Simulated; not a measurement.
# O12Ba4B4Ca2, a composed functional: a self-consistent calculation at fixed positions

Program: an electronic-structure code (development build), plane waves with its own PAW datasets. The cell is a slab in vacuum. It was generated, and needn't be a real material.

## Input

Lengths are in Å, energies in eV and positions fractional. Keys for the starting density, mixing and convergence are left out.

```yaml
crystal:
  lattice:
    - [5.46246, 0.0, 0.0]
    - [-2.667884, 5.923984, 0.0]
    - [0.0, 0.0, 25.04278306]
  atoms:
    - { symbol: O, position: [0.314372, 0.867127, 0.35652058] }
    - { symbol: O, position: [0.946843, 0.079697, 0.53095211] }
    - { symbol: O, position: [0.384618, 0.313697, 0.4301352] }
    - { symbol: O, position: [0.999503, 0.50925, 0.60872695] }
    - { symbol: Ba, position: [0.700332, 0.351396, 0.33941915] }
    - { symbol: Ba, position: [0.314808, 0.541756, 0.51586219] }
    - { symbol: Ba, position: [0.99708, 0.829361, 0.44117322] }
    - { symbol: Ba, position: [0.619111, 0.036608, 0.62010758] }
    - { symbol: O, position: [0.672274, 0.760162, 0.35167996] }
    - { symbol: O, position: [0.321106, 0.989773, 0.53371543] }
    - { symbol: O, position: [0.172218, 0.30054, 0.35025979] }
    - { symbol: O, position: [0.790845, 0.512751, 0.5276809] }
    - { symbol: O, position: [0.014579, 0.390703, 0.42501215] }
    - { symbol: O, position: [0.641338, 0.61156, 0.60175929] }
    - { symbol: O, position: [0.527327, 0.863172, 0.43149519] }
    - { symbol: O, position: [0.136201, 0.066405, 0.61617202] }
    - { symbol: B, position: [0.478597, 0.806689, 0.3772647] }
    - { symbol: B, position: [0.133144, 0.039321, 0.55522019] }
    - { symbol: B, position: [0.207999, 0.361434, 0.39714309] }
    - { symbol: B, position: [0.842737, 0.5782, 0.580281] }
    - { symbol: Ca, position: [0.647334, 0.193547, 0.47920011] }
    - { symbol: Ca, position: [0.2799, 0.393272, 0.66058086] }
kpoints:
  mp_grid: { grid: [4, 3, 1], shift: [0.0, 0.5, 0.0] }
magnetization:
  spin_polarized: false
scf:
  occupations: { method: gaussian, width: 0.0626 }
  lower_state_search: "off"
hamiltonian:
  pseudopotentials: { kind: paw }
  xc: { exchange: r2scan, correlation: pbesol }
efield:
  axis: 3
  dipole_correction: true
basis:
  ecutwfc: 500
```

## Result

- Free energy: -35044.0999 eV per cell, -1592.9136 eV per atom (its zero depends on the PAW datasets)
- Energy extrapolated to zero smearing: -35044.0848 eV per cell
- Valence electrons: 144
- k-points at the start of the run: 7
- Spin: not polarised

Electrons near each atom are the smooth valence density's integral over a sphere (radii in Å: O 0.95, Ba 1.40, B 1.15, Ca 1.40). The spheres may overlap, only waves up to 11 Å⁻¹ are summed, and the values aren't ionic charges.

| Atom | Electrons |
|---|---|
| O 1 | 5.96 |
| O 2 | 5.97 |
| O 3 | 5.91 |
| O 4 | 5.93 |
| Ba 5 | 7.33 |
| Ba 6 | 7.41 |
| Ba 7 | 7.38 |
| Ba 8 | 7.35 |
| O 9 | 5.81 |
| O 10 | 6.00 |
| O 11 | 6.01 |
| O 12 | 5.94 |
| O 13 | 5.97 |
| O 14 | 5.95 |
| O 15 | 5.90 |
| O 16 | 5.80 |
| B 17 | 6.02 |
| B 18 | 5.50 |
| B 19 | 6.21 |
| B 20 | 5.84 |
| Ca 21 | 8.73 |
| Ca 22 | 8.44 |

Long-wave Fourier components of the smooth valence density, as the integral over the cell of the density times exp(-iG·r), in electrons:

| h k l | d, Å | Re | Im |
|---|---|---|---|
| 0 0 1 | 25.043 | -115 | -5.93 |
| 0 0 2 | 12.521 | 48.6 | 5.92 |
| 0 0 3 | 8.348 | 9.54 | 0.23 |
| 0 0 4 | 6.261 | -29.3 | -5.95 |
| 0 1 0 | 5.924 | -5.08 | -11.2 |
| 0 1 1 | 5.765 | 4.65 | 6.53 |
| 0 1 -1 | 5.765 | -0.69 | 9.23 |
| 0 1 2 | 5.355 | 1.55 | -0.17 |
| 0 1 -2 | 5.355 | 6.54 | -3.19 |
| 0 0 5 | 5.009 | 14.4 | 4.62 |
| 1 0 0 | 4.981 | -3.87 | -4.90 |
| 1 -1 0 | 4.940 | 1.69 | 3.30 |
| 1 0 1 | 4.885 | 4.21 | 7.85 |
| 1 0 -1 | 4.885 | -0.74 | -2.85 |

This state isn't known to be the ground state.
